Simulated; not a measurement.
# InKRb2F6, r2SCAN: a self-consistent calculation at fixed positions

Program: an electronic-structure code (development build), plane waves with its own PAW datasets. The cell is a known structure type with other elements put in, at an estimated volume, with no exact symmetry. It was generated, and needn't be a real material.

## Input

Lengths are in Å, energies in eV and positions fractional. Keys for the starting density, mixing and convergence are left out.

```yaml
crystal:
  lattice:
    - [-0.06575173, 4.46447542, 4.31822696]
    - [4.48079993, 0.00589521, 4.24658102]
    - [4.55002576, 4.46205532, -0.06333062]
  atoms:
    - { symbol: In, position: [0.029067, 0.01758, 0.982401] }
    - { symbol: K, position: [0.492243, 0.478841, 0.506684] }
    - { symbol: Rb, position: [0.31461, 0.231955, 0.217944] }
    - { symbol: Rb, position: [0.757137, 0.71804, 0.767985] }
    - { symbol: F, position: [0.234829, 0.188964, 0.808779] }
    - { symbol: F, position: [0.781826, 0.739809, 0.227424] }
    - { symbol: F, position: [0.804994, 0.17835, 0.252965] }
    - { symbol: F, position: [0.252662, 0.808508, 0.734737] }
    - { symbol: F, position: [0.162431, 0.821593, 0.238946] }
    - { symbol: F, position: [0.76232, 0.229558, 0.789869] }
kpoints:
  mp_grid: { grid: [4, 4, 4], shift: [0.5, 0.5, 0.0] }
magnetization:
  spin_polarized: false
scf:
  occupations: { method: fermi_dirac }
  lower_state_search: "off"
hamiltonian:
  pseudopotentials: { kind: paw }
  xc: r2scan
basis:
  ecutwfc: 500
```

## Result

- Free energy: -18576.9064 eV per cell, -1857.6906 eV per atom (its zero depends on the PAW datasets)
- Energy extrapolated to zero smearing: -18576.9064 eV per cell
- Valence electrons: 82
- k-points at the start of the run: 32
- Spin: not polarised

Electrons near each atom are the smooth valence density's integral over a sphere (radii in Å: In 1.40, K 1.40, Rb 1.40, F 0.96). The spheres may overlap, only waves up to 11 Å⁻¹ are summed, and the values aren't ionic charges.

| Atom | Electrons |
|---|---|
| In 1 | 13.32 |
| K 2 | 7.95 |
| Rb 3 | 7.45 |
| Rb 4 | 7.44 |
| F 5 | 7.02 |
| F 6 | 6.72 |
| F 7 | 6.78 |
| F 8 | 6.75 |
| F 9 | 6.88 |
| F 10 | 6.75 |

Long-wave Fourier components of the smooth valence density, as the integral over the cell of the density times exp(-iG·r), in electrons:

| h k l | d, Å | Re | Im |
|---|---|---|---|
| 1 0 0 | 5.178 | 8.72 | -1.07 |
| 0 0 1 | 5.174 | 9.77 | 0.81 |
| 1 1 1 | 5.076 | 9.41 | -2.94 |
| 0 1 0 | 5.067 | 13.5 | -1.97 |
| 0 1 1 | 4.547 | 17.5 | -4.56 |
| 1 0 1 | 4.460 | 18.1 | -4.02 |
| 1 1 0 | 4.313 | 17.0 | -3.57 |
| 1 1 2 | 3.185 | 11.2 | 1.40 |
| 1 -1 0 | 3.183 | 14.3 | -9.01 |
| 1 0 -1 | 3.178 | 10.0 | 1.49 |
| 2 1 1 | 3.103 | 10.6 | -9.22 |
| 0 1 -1 | 3.097 | 11.3 | -2.53 |
| 1 2 1 | 3.082 | 12.0 | -4.13 |
| 0 1 2 | 2.747 | 1.29 | -0.41 |

This state isn't known to be the ground state.
